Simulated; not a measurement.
# Zn2P2Li4, a composed functional: a self-consistent calculation at fixed positions

Program: an electronic-structure code (development build), plane waves with its own PAW datasets. The cell is a known structure type with other elements put in, at an estimated volume. It was generated, and needn't be a real material.

## Input

Lengths are in Å, energies in eV and positions fractional. Keys for the starting density, mixing and convergence are left out.

```yaml
crystal:
  lattice:
    - [4.093685, 0.0, 0.0]
    - [-2.046843, 3.545238, 0.0]
    - [0.0, 0.0, 7.795406]
  atoms:
    - { symbol: Zn, position: [0.0, 0.0, 0.25] }
    - { symbol: Zn, position: [0.0, 0.0, 0.75] }
    - { symbol: P, position: [0.6667, 0.3333, 0.25] }
    - { symbol: P, position: [0.3334, 0.6667, 0.75] }
    - { symbol: Li, position: [0.6667, 0.3333, 0.5846] }
    - { symbol: Li, position: [0.3334, 0.6667, 0.0846] }
    - { symbol: Li, position: [0.6667, 0.3333, 0.9154] }
    - { symbol: Li, position: [0.3333, 0.6666, 0.4154] }
kpoints:
  mp_grid: { grid: [5, 5, 3], shift: [0.0, 0.0, 0.5] }
magnetization:
  spin_polarized: false
scf:
  occupations: { method: fermi_dirac, width: 0.0223 }
  lower_state_search: "off"
hamiltonian:
  pseudopotentials: { kind: paw }
  xc: { exchange: { slater: 0.17, rpw86: 0.83 }, correlation: lyp }
basis:
  ecutwfc: 420
```

## Result

- Free energy: -8993.0735 eV per cell, -1124.1342 eV per atom (its zero depends on the PAW datasets)
- Energy extrapolated to zero smearing: -8993.0695 eV per cell
- Valence electrons: 46
- k-points at the start of the run: 38
- Spin: not polarised

Electrons near each atom are the smooth valence density's integral over a sphere (radii in Å: Zn 1.40, P 1.39, Li 1.40). The spheres may overlap, only waves up to 11 Å⁻¹ are summed, and the values aren't ionic charges.

| Atom | Electrons |
|---|---|
| Zn 1 | 11.55 |
| Zn 2 | 11.55 |
| P 3 | 4.68 |
| P 4 | 4.68 |
| Li 5 | 2.83 |
| Li 6 | 2.83 |
| Li 7 | 2.83 |
| Li 8 | 2.83 |

Long-wave Fourier components of the smooth valence density, as its integral over the cell times exp(-iG·r), in electrons:

| h k l | d, Å | Re | Im |
|---|---|---|---|
| 0 0 2 | 3.898 | -20.5 | 0.00 |
| 0 1 0 | 3.545 | 11.9 | 0.00 |
| 1 -1 0 | 3.545 | 11.9 | 0.00 |
| 1 0 0 | 3.545 | 11.9 | 0.00 |
| 0 1 1 | 3.227 | -0.35 | 0.00 |
| 0 1 -1 | 3.227 | 0.35 | 0.00 |
| 1 -1 1 | 3.227 | -0.35 | 0.00 |
| 1 -1 -1 | 3.227 | 0.35 | 0.00 |
| 1 0 1 | 3.227 | 0.35 | 0.00 |
| 1 0 -1 | 3.227 | -0.35 | 0.00 |
| 0 1 2 | 2.623 | -15.9 | 0.00 |
| 0 1 -2 | 2.623 | -15.9 | 0.00 |
| 1 -1 2 | 2.623 | -15.9 | 0.00 |
| 1 -1 -2 | 2.623 | -15.9 | 0.00 |

This state isn't known to be the ground state.
